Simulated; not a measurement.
# Ir4As8, PBE: a self-consistent calculation at fixed positions

Program: an electronic-structure code (development build), plane waves with its own PAW datasets. The cell is a slab in vacuum. It was generated, and needn't be a real material.

## Input

Lengths are in Å, energies in eV and positions fractional. Keys for the starting density, mixing and convergence are left out.

```yaml
crystal:
  lattice:
    - [6.047752, 0.0, 0.0]
    - [0.000944, 6.06204, 0.0]
    - [0.0, 0.0, 18.414615]
  atoms:
    - { symbol: Ir, position: [0.973971, 0.99766, 0.243642] }
    - { symbol: Ir, position: [0.435558, 0.512142, 0.216284] }
    - { symbol: Ir, position: [0.639996, 0.997128, 0.061569] }
    - { symbol: Ir, position: [0.162446, 0.501497, 0.088183] }
    - { symbol: As, position: [0.072405, 0.369868, 0.207507] }
    - { symbol: As, position: [0.343522, 0.862636, 0.253284] }
    - { symbol: As, position: [0.527532, 0.627459, 0.097522] }
    - { symbol: As, position: [0.256535, 0.127907, 0.055444] }
    - { symbol: As, position: [0.798154, 0.62284, 0.266282] }
    - { symbol: As, position: [0.60388, 0.112915, 0.196169] }
    - { symbol: As, position: [0.795574, 0.375657, 0.038395] }
    - { symbol: As, position: [0.004507, 0.871457, 0.110312] }
kpoints:
  mp_grid: { grid: [3, 3, 1], shift: [0.5, 0.5, 0.0] }
magnetization:
  spin_polarized: false
scf:
  occupations: { method: fermi_dirac }
  lower_state_search: "off"
hamiltonian:
  pseudopotentials: { kind: paw }
  xc: pbe
basis:
  ecutwfc: 420
```

## Result

- Free energy: -86589.6085 eV per cell, -7215.8007 eV per atom (its zero depends on the PAW datasets)
- Energy extrapolated to zero smearing: -86589.5080 eV per cell
- Valence electrons: 188
- k-points at the start of the run: 5
- Spin: not polarised

Electrons near each atom are the smooth valence density's integral over a sphere (radii in Å: Ir 1.40, As 1.40). The spheres may overlap, only waves up to 11 Å⁻¹ are summed, and the values aren't ionic charges.

| Atom | Electrons |
|---|---|
| Ir 1 | 16.08 |
| Ir 2 | 16.27 |
| Ir 3 | 16.04 |
| Ir 4 | 16.23 |
| As 5 | 14.44 |
| As 6 | 14.34 |
| As 7 | 14.50 |
| As 8 | 14.19 |
| As 9 | 14.04 |
| As 10 | 14.14 |
| As 11 | 14.04 |
| As 12 | 14.24 |

Long-wave Fourier components of the smooth valence density, as its integral over the cell times exp(-iG·r), in electrons:

| h k l | d, Å | Re | Im |
|---|---|---|---|
| 0 0 1 | 18.415 | 92.7 | -132 |
| 0 0 2 | 9.207 | -32.5 | -89.0 |
| 0 0 3 | 6.138 | -15.5 | -4.26 |
| 0 1 0 | 6.062 | -0.19 | 2.98 |
| 1 0 0 | 6.048 | 0.70 | 0.67 |
| 0 1 1 | 5.758 | 8.70 | -8.33 |
| 0 1 -1 | 5.758 | -9.98 | -9.30 |
| 1 0 1 | 5.746 | -4.74 | -1.31 |
| 1 0 -1 | 5.746 | 0.07 | 1.85 |
| 0 1 2 | 5.063 | -3.27 | -12.7 |
| 0 1 -2 | 5.063 | 4.30 | -17.4 |
| 1 0 2 | 5.055 | -8.89 | 7.13 |
| 1 0 -2 | 5.055 | 3.11 | 1.52 |
| 0 0 4 | 4.604 | 34.6 | -29.5 |

This state isn't known to be the ground state.
